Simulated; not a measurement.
# Pb2Cu2P2O2Ni, r2SCAN: a self-consistent calculation at fixed positions

Program: an electronic-structure code (development build), plane waves with its own PAW datasets. The cell is a crystal's, with a point defect. It was generated, and needn't be a real material.

## Input

Lengths are in Å, energies in eV and positions fractional. Keys for the starting density, mixing and convergence are left out.

```yaml
crystal:
  lattice:
    - [4.014184, 0.057202, 0.076468]
    - [0.057202, 3.917624, 0.023396]
    - [0.166317, 0.050887, 8.816129]
  atoms:
    - { symbol: Pb, position: [0.249771, 0.255861, 0.667026] }
    - { symbol: Pb, position: [0.739179, 0.754019, 0.339248] }
    - { symbol: Cu, position: [0.75544, 0.245706, 0.999027] }
    - { symbol: Cu, position: [0.260237, 0.757478, 0.999403] }
    - { symbol: P, position: [0.260403, 0.263133, 0.174253] }
    - { symbol: P, position: [0.74505, 0.746712, 0.822977] }
    - { symbol: O, position: [0.754073, 0.242454, 0.512728] }
    - { symbol: O, position: [0.250497, 0.745808, 0.507243] }
    - { symbol: Ni, position: [0.192267, 0.109133, 0.400372] }
kpoints:
  mp_grid: { grid: [5, 5, 2], shift: [0.0, 0.5, 0.0] }
magnetization:
  spin_polarized: false
scf:
  occupations: { method: methfessel_paxton, width: 0.0671 }
  lower_state_search: "off"
hamiltonian:
  pseudopotentials: { kind: paw }
  xc: r2scan
basis:
  ecutwfc: 500
```

## Result

- Free energy: -45600.6257 eV per cell, -5066.7362 eV per atom (its zero depends on the PAW datasets)
- Energy extrapolated to zero smearing: -45600.6250 eV per cell
- Valence electrons: 106
- k-points at the start of the run: 26
- Spin: not polarised

Electrons near each atom are the smooth valence density's integral over a sphere (radii in Å: Pb 1.40, Cu 1.40, P 1.39, O 0.95, Ni 1.38). The spheres may overlap, only waves up to 11 Å⁻¹ are summed, and the values aren't ionic charges.

| Atom | Electrons |
|---|---|
| Pb 1 | 11.96 |
| Pb 2 | 12.05 |
| Cu 3 | 18.44 |
| Cu 4 | 18.45 |
| P 5 | 4.75 |
| P 6 | 4.39 |
| O 7 | 5.62 |
| O 8 | 5.76 |
| Ni 9 | 18.84 |

Long-wave Fourier components of the smooth valence density, as its integral over the cell times exp(-iG·r), in electrons:

| h k l | d, Å | Re | Im |
|---|---|---|---|
| 0 0 1 | 8.811 | 1.81 | -8.92 |
| 0 0 2 | 4.405 | 35.3 | 14.1 |
| 1 0 0 | 4.011 | 4.12 | -14.1 |
| 0 1 0 | 3.916 | 12.6 | -9.52 |
| 1 0 1 | 3.703 | -2.16 | 8.41 |
| 1 0 -1 | 3.600 | -7.02 | 13.2 |
| 0 1 1 | 3.593 | -2.71 | 0.16 |
| 0 1 -1 | 3.564 | -13.6 | 14.1 |
| 1 0 2 | 3.023 | -2.24 | 0.70 |
| 0 1 2 | 2.943 | -3.12 | 8.25 |
| 0 0 3 | 2.937 | 35.6 | -11.6 |
| 1 0 -2 | 2.912 | 4.56 | -7.50 |
| 0 1 -2 | 2.911 | 11.9 | -12.4 |
| 1 1 0 | 2.843 | 15.6 | -13.9 |

This state isn't known to be the ground state.
